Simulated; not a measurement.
# Nb2Te6, a composed functional +U: a self-consistent calculation at fixed positions

Program: an electronic-structure code (development build), plane waves with its own PAW datasets. The cell is a known structure type with other elements put in, at an estimated volume. It was generated, and needn't be a real material.

## Input

Lengths are in Å, energies in eV and positions fractional. Keys for the starting density, mixing and convergence are left out.

```yaml
crystal:
  lattice:
    - [6.7858327, 0.0, 0.0]
    - [-3.39291684, 5.87670588, 0.0]
    - [-3.39291684, 1.95890163, 6.08534867]
  atoms:
    - { symbol: Nb, position: [0.0, 0.0, 0.0] }
    - { symbol: Nb, position: [0.5, 0.5, 0.5] }
    - { symbol: Te, position: [0.8523, 0.3523, 0.75] }
    - { symbol: Te, position: [0.6477, 0.75, 0.75] }
    - { symbol: Te, position: [0.25, 0.1477, 0.75] }
    - { symbol: Te, position: [0.1477, 0.6477, 0.25] }
    - { symbol: Te, position: [0.3523, 0.25, 0.25] }
    - { symbol: Te, position: [0.75, 0.8523, 0.25] }
kpoints:
  mp_grid: { grid: [3, 3, 3], shift: [0.0, 0.0, 0.0] }
magnetization:
  spin_polarized: false
scf:
  occupations: { method: fermi_dirac, width: 0.0515 }
  lower_state_search: "off"
hamiltonian:
  pseudopotentials: { kind: paw }
  xc: { exchange: r2scan, correlation: pbe }
  hubbard:
    projectors: all-electron-ortho-atomic
    sites: [{ species: Nb, l: d, u_eff: 0.58 }]
basis:
  ecutwfc: 500
```

## Result

- Free energy: -51089.2938 eV per cell, -6386.1617 eV per atom (its zero depends on the PAW datasets)
- Energy extrapolated to zero smearing: -51089.2481 eV per cell
- Valence electrons: 122
- k-points at the start of the run: 6
- Spin: not polarised

Electrons near each atom are the smooth valence density's integral over a sphere (radii in Å: Nb 1.40, Te 1.40). The spheres may overlap, only waves up to 11 Å⁻¹ are summed, and the values aren't ionic charges.

| Atom | Electrons |
|---|---|
| Nb 1 | 11.75 |
| Nb 2 | 11.75 |
| Te 3 | 14.25 |
| Te 4 | 14.25 |
| Te 5 | 14.25 |
| Te 6 | 14.25 |
| Te 7 | 14.25 |
| Te 8 | 14.25 |

Eigenvalues of the Hubbard occupation matrices (for one spin):

- Nb 1 4d: 0.42 0.42 0.43 0.51 0.51
- Nb 2 4d: 0.42 0.42 0.43 0.51 0.51

Long-wave Fourier components of the smooth valence density, as its integral over the cell times exp(-iG·r), in electrons:

| h k l | d, Å | Re | Im |
|---|---|---|---|
| 0 1 1 | 4.941 | 35.2 | 0.00 |
| 1 0 -1 | 4.941 | 35.2 | 0.00 |
| 1 -1 0 | 4.941 | 35.2 | 0.00 |
| 1 0 1 | 3.605 | 3.20 | 0.00 |
| 1 -1 -2 | 3.605 | 3.20 | 0.00 |
| 0 1 -1 | 3.605 | 3.20 | 0.00 |
| 2 -1 -1 | 3.393 | -12.0 | 0.00 |
| 1 1 0 | 3.393 | -12.0 | 0.00 |
| 1 -2 -1 | 3.393 | -12.0 | 0.00 |
| 0 0 2 | 3.043 | -43.3 | 0.00 |
| 1 1 1 | 2.963 | 39.9 | 0.00 |
| 1 1 -1 | 2.963 | -39.9 | 0.00 |
| 1 -2 0 | 2.963 | 39.9 | 0.00 |
| 1 -2 -2 | 2.963 | -39.9 | 0.00 |

This state isn't known to be the ground state.
